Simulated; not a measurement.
# Ge8Rh8Lu8O, r2SCAN: a self-consistent calculation at fixed positions

Program: an electronic-structure code (development build), plane waves with its own PAW datasets. The cell is a crystal's, with a point defect. It was generated, and needn't be a real material.

## Input

Lengths are in Å, energies in eV and positions fractional. Keys for the starting density, mixing and convergence are left out.

```yaml
crystal:
  lattice:
    - [6.54731, -0.013207, -0.025526]
    - [-0.016532, 8.29991, 0.046658]
    - [-0.028395, 0.041462, 7.329166]
  atoms:
    - { symbol: Ge, position: [0.794779, 0.120454, 0.615997] }
    - { symbol: Ge, position: [0.796879, 0.62681, 0.611278] }
    - { symbol: Ge, position: [0.698337, 0.359138, 0.097991] }
    - { symbol: Ge, position: [0.70857, 0.870401, 0.119072] }
    - { symbol: Ge, position: [0.286509, 0.115952, 0.886404] }
    - { symbol: Ge, position: [0.300557, 0.626106, 0.884906] }
    - { symbol: Ge, position: [0.205004, 0.375909, 0.392129] }
    - { symbol: Ge, position: [0.208799, 0.876002, 0.391416] }
    - { symbol: Rh, position: [0.146001, 0.129458, 0.568306] }
    - { symbol: Rh, position: [0.154296, 0.620731, 0.553088] }
    - { symbol: Rh, position: [0.348497, 0.383406, 0.056926] }
    - { symbol: Rh, position: [0.338797, 0.86424, 0.063137] }
    - { symbol: Rh, position: [0.651484, 0.124751, 0.940113] }
    - { symbol: Rh, position: [0.652293, 0.630775, 0.935529] }
    - { symbol: Rh, position: [0.836676, 0.363426, 0.440907] }
    - { symbol: Rh, position: [0.842659, 0.883032, 0.434749] }
    - { symbol: Lu, position: [0.502672, 0.13177, 0.307029] }
    - { symbol: Lu, position: [0.506055, 0.637238, 0.307501] }
    - { symbol: Lu, position: [0.983723, 0.377461, 0.795861] }
    - { symbol: Lu, position: [0.995197, 0.87669, 0.799546] }
    - { symbol: Lu, position: [0.005736, 0.119341, 0.196365] }
    - { symbol: Lu, position: [0.005057, 0.626988, 0.205965] }
    - { symbol: Lu, position: [0.493989, 0.364598, 0.701095] }
    - { symbol: Lu, position: [0.490722, 0.879335, 0.708787] }
    - { symbol: O, position: [0.068401, 0.38429, 0.15283] }
kpoints:
  mp_grid: { grid: [3, 2, 3], shift: [0.0, 0.0, 0.0] }
magnetization:
  spin_polarized: false
scf:
  occupations: { method: cold, width: 0.0753 }
  lower_state_search: "off"
hamiltonian:
  pseudopotentials: { kind: paw }
  xc: r2scan
basis:
  ecutwfc: 500
```

## Result

- Free energy: -204284.6011 eV per cell, -8171.3840 eV per atom (its zero depends on the PAW datasets)
- Energy extrapolated to zero smearing: -204284.6011 eV per cell
- Valence electrons: 454
- k-points at the start of the run: 10
- Spin: not polarised

Electrons near each atom are the smooth valence density's integral over a sphere (radii in Å: Ge 1.40, Rh 1.40, Lu 1.40, O 0.95). The spheres may overlap, only waves up to 11 Å⁻¹ are summed, and the values aren't ionic charges.

| Atom | Electrons |
|---|---|
| Ge 1 | 13.70 |
| Ge 2 | 13.49 |
| Ge 3 | 13.63 |
| Ge 4 | 13.57 |
| Ge 5 | 13.54 |
| Ge 6 | 13.65 |
| Ge 7 | 13.72 |
| Ge 8 | 13.54 |
| Rh 9 | 16.71 |
| Rh 10 | 16.69 |
| Rh 11 | 16.86 |
| Rh 12 | 16.67 |
| Rh 13 | 16.72 |
| Rh 14 | 16.64 |
| Rh 15 | 16.63 |
| Rh 16 | 16.67 |
| Lu 17 | 23.01 |
| Lu 18 | 23.04 |
| Lu 19 | 23.07 |
| Lu 20 | 23.07 |
| Lu 21 | 23.10 |
| Lu 22 | 23.20 |
| Lu 23 | 23.04 |
| Lu 24 | 23.08 |
| O 25 | 5.85 |

Long-wave Fourier components of the smooth valence density, as the integral over the cell of the density times exp(-iG·r), in electrons:

| h k l | d, Å | Re | Im |
|---|---|---|---|
| 0 1 0 | 8.300 | 0.17 | -3.70 |
| 0 0 1 | 7.329 | 1.55 | -1.84 |
| 1 0 0 | 6.547 | 4.43 | -1.34 |
| 0 1 1 | 5.524 | -0.18 | 3.08 |
| 0 1 -1 | 5.463 | -2.76 | -2.96 |
| 1 -1 0 | 5.150 | -4.26 | 5.68 |
| 1 1 0 | 5.130 | -0.02 | -0.28 |
| 1 0 -1 | 4.901 | -22.1 | 3.31 |
| 1 0 1 | 4.864 | -27.2 | -5.60 |
| 1 -1 -1 | 4.240 | -6.31 | 1.30 |
| 1 1 1 | 4.205 | 3.70 | 0.68 |
| 1 1 -1 | 4.201 | -1.79 | -5.79 |
| 1 -1 1 | 4.188 | 6.18 | 1.84 |
| 0 2 0 | 4.150 | -6.81 | 4.60 |

This state isn't known to be the ground state.
